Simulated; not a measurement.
# Cs, PBE: a self-consistent calculation at fixed positions

Program: an electronic-structure code (development build), plane waves with its own PAW datasets. The cell matches entry 9011010 of the Crystallography Open Database, at 1.019 times its volume per atom.

## Input

Lengths are in Å, energies in eV and positions fractional. Keys for the starting density, mixing and convergence are left out.

```yaml
crystal:
  lattice:
    - [-3.041214, 3.041214, 3.041214]
    - [3.041214, -3.041214, 3.041214]
    - [3.041214, 3.041214, -3.041214]
  atoms:
    - { symbol: Cs, position: [0.0, 0.0, 0.0] }
kpoints:
  mp_grid: { grid: [4, 4, 4], shift: [0.5, 0.5, 0.5] }
magnetization:
  spin_polarized: false
scf:
  occupations: { method: fermi_dirac, width: 0.0586 }
  lower_state_search: "off"
hamiltonian:
  pseudopotentials: { kind: paw }
  xc: pbe
basis:
  ecutwfc: 420
```

## Result

- Free energy: -5670.7737 eV per cell, -5670.7737 eV per atom (its zero depends on the PAW datasets)
- Energy extrapolated to zero smearing: -5670.7614 eV per cell
- Valence electrons: 9
- k-points at the start of the run: 6
- Spin: not polarised

Electrons near each atom are the smooth valence density's integral over a sphere (radii in Å: Cs 1.40). The spheres may overlap, only waves up to 11 Å⁻¹ are summed, and the values aren't ionic charges.

| Atom | Electrons |
|---|---|
| Cs 1 | 6.66 |

Long-wave Fourier components of the smooth valence density, as its integral over the cell times exp(-iG·r), in electrons:

| h k l | d, Å | Re | Im |
|---|---|---|---|
| 1 0 -1 | 4.301 | 4.98 | 0.00 |
| 1 -1 0 | 4.301 | 4.98 | 0.00 |
| 0 0 1 | 4.301 | 4.98 | 0.00 |
| 0 1 0 | 4.301 | 4.98 | 0.00 |
| 0 1 -1 | 4.301 | 4.98 | 0.00 |
| 1 0 0 | 4.301 | 4.98 | 0.00 |
| 1 1 -1 | 3.041 | 3.10 | 0.00 |
| 1 -1 1 | 3.041 | 3.10 | 0.00 |
| 1 -1 -1 | 3.041 | 3.10 | 0.00 |
| 2 0 -1 | 2.483 | 1.85 | 0.00 |
| 2 -1 0 | 2.483 | 1.85 | 0.00 |
| 2 -1 -1 | 2.483 | 1.85 | 0.00 |
| 0 1 1 | 2.483 | 1.85 | 0.00 |
| 0 1 -2 | 2.483 | 1.85 | 0.00 |

This state isn't known to be the ground state.
